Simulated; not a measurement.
# Zr2N2Br2, PBE: a self-consistent calculation at fixed positions

Program: an electronic-structure code (development build), plane waves with its own PAW datasets. The cell is disordered. It was generated, and needn't be a real material.

## Input

Lengths are in Å, energies in eV and positions fractional. Keys for the starting density, mixing and convergence are left out.

```yaml
crystal:
  lattice:
    - [4.640143, 0.330952, 1.280844]
    - [0.27574, 5.404475, -0.184908]
    - [-3.812162, 0.643765, 4.698405]
  atoms:
    - { symbol: Zr, position: [0.404537, 0.84554, 0.523497] }
    - { symbol: Zr, position: [0.76089, 0.624016, 0.17362] }
    - { symbol: "N", position: [0.813783, 0.112148, 0.279631] }
    - { symbol: "N", position: [0.252529, 0.366199, 0.575753] }
    - { symbol: Br, position: [0.157946, 0.469578, 0.921585] }
    - { symbol: Br, position: [0.977687, 0.064432, 0.737773] }
kpoints:
  mp_grid: { grid: [4, 4, 3], shift: [0.0, 0.0, 0.0] }
magnetization:
  spin_polarized: false
scf:
  occupations: { method: fermi_dirac }
  lower_state_search: "off"
hamiltonian:
  pseudopotentials: { kind: paw }
  xc: pbe
basis:
  ecutwfc: 420
```

## Result

- Free energy: -14694.7596 eV per cell, -2449.1266 eV per atom (its zero depends on the PAW datasets)
- Energy extrapolated to zero smearing: -14694.6464 eV per cell
- Valence electrons: 48
- k-points at the start of the run: 26
- Spin: not polarised

Electrons near each atom are the smooth valence density's integral over a sphere (radii in Å: Zr 1.40, N 1.02, Br 1.40). The spheres may overlap, only waves up to 11 Å⁻¹ are summed, and the values aren't ionic charges.

| Atom | Electrons |
|---|---|
| Zr 1 | 9.60 |
| Zr 2 | 9.62 |
| N 3 | 4.31 |
| N 4 | 4.33 |
| Br 5 | 6.05 |
| Br 6 | 6.03 |

Long-wave Fourier components of the smooth valence density, as its integral over the cell times exp(-iG·r), in electrons:

| h k l | d, Å | Re | Im |
|---|---|---|---|
| 0 0 1 | 5.575 | -5.44 | -1.41 |
| 0 1 0 | 5.357 | -1.21 | 4.59 |
| 1 0 -1 | 4.412 | -6.22 | 5.26 |
| 1 0 0 | 4.400 | 2.46 | -0.01 |
| 0 1 1 | 4.067 | -4.19 | 1.98 |
| 0 1 -1 | 3.687 | -12.3 | -3.76 |
| 1 1 0 | 3.656 | -3.55 | -5.46 |
| 1 1 -1 | 3.512 | -0.20 | 2.11 |
| 1 -1 -1 | 3.308 | 9.72 | -4.63 |
| 1 -1 0 | 3.191 | 1.36 | 7.69 |
| 1 0 -2 | 2.943 | -9.55 | -15.2 |
| 1 0 1 | 2.932 | 16.2 | 7.08 |
| 0 0 2 | 2.788 | -0.15 | -5.66 |
| 1 1 1 | 2.743 | -4.08 | 4.39 |

This state isn't known to be the ground state.
